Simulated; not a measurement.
# P6Zn6Pr2, PBE: a self-consistent calculation at fixed positions

Program: an electronic-structure code (development build), plane waves with its own PAW datasets. The cell is strained, with displaced atoms. It was generated, and needn't be a real material.

## Input

Lengths are in Å, energies in eV and positions fractional. Keys for the starting density, mixing and convergence are left out.

```yaml
crystal:
  lattice:
    - [2.027044, 3.53165, -0.013204]
    - [-2.026242, 3.531187, -0.009009]
    - [-0.020715, -0.063336, 20.071222]
  atoms:
    - { symbol: P, position: [0.323586, 0.315267, 0.587435] }
    - { symbol: P, position: [0.693234, 0.652176, 0.088533] }
    - { symbol: P, position: [0.323239, 0.347626, 0.910205] }
    - { symbol: P, position: [0.714654, 0.655722, 0.411104] }
    - { symbol: Zn, position: [0.36507, 0.318408, 0.128398] }
    - { symbol: Zn, position: [0.687716, 0.639356, 0.629362] }
    - { symbol: Zn, position: [0.32582, 0.306128, 0.36356] }
    - { symbol: Zn, position: [0.66959, 0.636638, 0.868235] }
    - { symbol: Zn, position: [0.340818, 0.353342, 0.743009] }
    - { symbol: Zn, position: [0.656651, 0.670011, 0.252728] }
    - { symbol: P, position: [0.346898, 0.3345, 0.24755] }
    - { symbol: P, position: [0.655468, 0.691443, 0.746336] }
    - { symbol: Pr, position: [0.9993, 0.010919, 0.001026] }
    - { symbol: Pr, position: [0.980453, 0.982431, 0.502479] }
kpoints:
  mp_grid: { grid: [5, 5, 1], shift: [0.5, 0.5, 0.0] }
magnetization:
  spin_polarized: false
scf:
  occupations: { method: fermi_dirac }
  lower_state_search: "off"
hamiltonian:
  pseudopotentials: { kind: paw }
  xc: pbe
basis:
  ecutwfc: 420
```

## Result

- Free energy: -38324.6757 eV per cell, -2737.4768 eV per atom (its zero depends on the PAW datasets)
- Energy extrapolated to zero smearing: -38324.2104 eV per cell
- Valence electrons: 128
- k-points at the start of the run: 13
- Spin: not polarised

Electrons near each atom are the smooth valence density's integral over a sphere (radii in Å: P 1.39, Zn 1.40, Pr 1.40). The spheres may overlap, only waves up to 11 Å⁻¹ are summed, and the values aren't ionic charges.

| Atom | Electrons |
|---|---|
| P 1 | 4.63 |
| P 2 | 4.61 |
| P 3 | 4.58 |
| P 4 | 4.57 |
| Zn 5 | 11.30 |
| Zn 6 | 11.34 |
| Zn 7 | 11.30 |
| Zn 8 | 11.25 |
| Zn 9 | 11.37 |
| Zn 10 | 11.36 |
| P 11 | 4.73 |
| P 12 | 4.70 |
| Pr 13 | 10.42 |
| Pr 14 | 10.44 |

Long-wave Fourier components of the smooth valence density, as its integral over the cell times exp(-iG·r), in electrons:

| h k l | d, Å | Re | Im |
|---|---|---|---|
| 0 0 1 | 20.071 | -0.48 | -0.08 |
| 0 0 2 | 10.035 | -4.14 | -1.54 |
| 0 0 3 | 6.690 | 2.64 | 1.00 |
| 0 0 4 | 5.018 | -3.11 | -1.97 |
| 0 0 5 | 4.014 | -4.53 | 0.67 |
| 1 1 0 | 3.531 | -19.4 | 0.54 |
| 1 0 0 | 3.516 | -20.7 | 2.60 |
| 0 1 0 | 3.515 | -22.3 | -1.96 |
| 1 1 -1 | 3.482 | -3.41 | -3.90 |
| 1 1 1 | 3.474 | 9.90 | 1.82 |
| 1 0 -1 | 3.466 | 5.05 | -2.11 |
| 0 1 -1 | 3.463 | 6.70 | 2.76 |
| 0 1 1 | 3.462 | -7.98 | -5.16 |
| 1 0 1 | 3.460 | -8.89 | 0.95 |

This state isn't known to be the ground state.
